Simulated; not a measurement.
# Li4H4Rh, a composed functional: a self-consistent calculation at fixed positions

Program: an electronic-structure code (development build), plane waves with its own PAW datasets. The cell is strained, with displaced atoms. It was generated, and needn't be a real material.

## Input

Lengths are in Å, energies in eV and positions fractional. Keys for the starting density, mixing and convergence are left out.

```yaml
crystal:
  lattice:
    - [0.037873, 0.034654, 4.161349]
    - [3.053056, -3.068437, 2.083154]
    - [3.197753, 3.251007, -2.024793]
  atoms:
    - { symbol: Li, position: [0.236642, 0.182385, 0.596086] }
    - { symbol: Li, position: [0.3787, 0.390524, 0.154634] }
    - { symbol: Li, position: [0.833714, 0.797035, 0.393747] }
    - { symbol: Li, position: [0.602527, 0.598604, 0.829301] }
    - { symbol: H, position: [0.279278, 0.802761, 0.343319] }
    - { symbol: H, position: [0.027963, 0.6124, 0.773979] }
    - { symbol: H, position: [0.643847, 0.249631, 0.653458] }
    - { symbol: H, position: [0.889733, 0.363355, 0.203046] }
    - { symbol: Rh, position: [0.988978, 0.968294, 0.973987] }
kpoints:
  mp_grid: { grid: [5, 4, 4], shift: [0.5, 0.0, 0.0] }
magnetization:
  spin_polarized: false
scf:
  occupations: { method: fermi_dirac }
  lower_state_search: "off"
hamiltonian:
  pseudopotentials: { kind: paw }
  xc: { exchange: r2scan, correlation: pbe }
basis:
  ecutwfc: 500
```

## Result

- Free energy: -7302.7723 eV per cell, -811.4191 eV per atom (its zero depends on the PAW datasets)
- Energy extrapolated to zero smearing: -7302.7477 eV per cell
- Valence electrons: 33
- k-points at the start of the run: 42
- Spin: not polarised

Electrons near each atom are the smooth valence density's integral over a sphere (radii in Å: Li 1.40, H 0.66, Rh 1.40). The spheres may overlap, only waves up to 11 Å⁻¹ are summed, and the values aren't ionic charges.

| Atom | Electrons |
|---|---|
| Li 1 | 2.88 |
| Li 2 | 2.84 |
| Li 3 | 2.80 |
| Li 4 | 3.00 |
| H 5 | 0.66 |
| H 6 | 0.68 |
| H 7 | 0.67 |
| H 8 | 0.65 |
| Rh 9 | 16.26 |

Long-wave Fourier components of the smooth valence density, as its integral over the cell times exp(-iG·r), in electrons:

| h k l | d, Å | Re | Im |
|---|---|---|---|
| 0 0 1 | 4.584 | 11.9 | 2.31 |
| 0 1 0 | 4.327 | 10.4 | 2.56 |
| 1 0 0 | 3.505 | 10.8 | 0.61 |
| 1 1 0 | 3.491 | 10.0 | 3.68 |
| 1 1 -1 | 3.454 | 11.2 | 1.26 |
| 1 0 -1 | 3.434 | 10.4 | 0.02 |
| 0 1 -1 | 3.173 | 7.89 | 0.56 |
| 0 1 1 | 3.121 | 7.74 | 3.47 |
| 1 0 1 | 2.403 | 6.29 | 1.45 |
| 1 1 1 | 2.387 | 11.8 | 3.03 |
| 1 1 -2 | 2.352 | 6.04 | -0.60 |
| 1 0 -2 | 2.335 | 12.1 | -3.45 |
| 1 -1 0 | 2.309 | 12.3 | -2.55 |
| 1 2 0 | 2.297 | 6.08 | 3.83 |

This state isn't known to be the ground state.
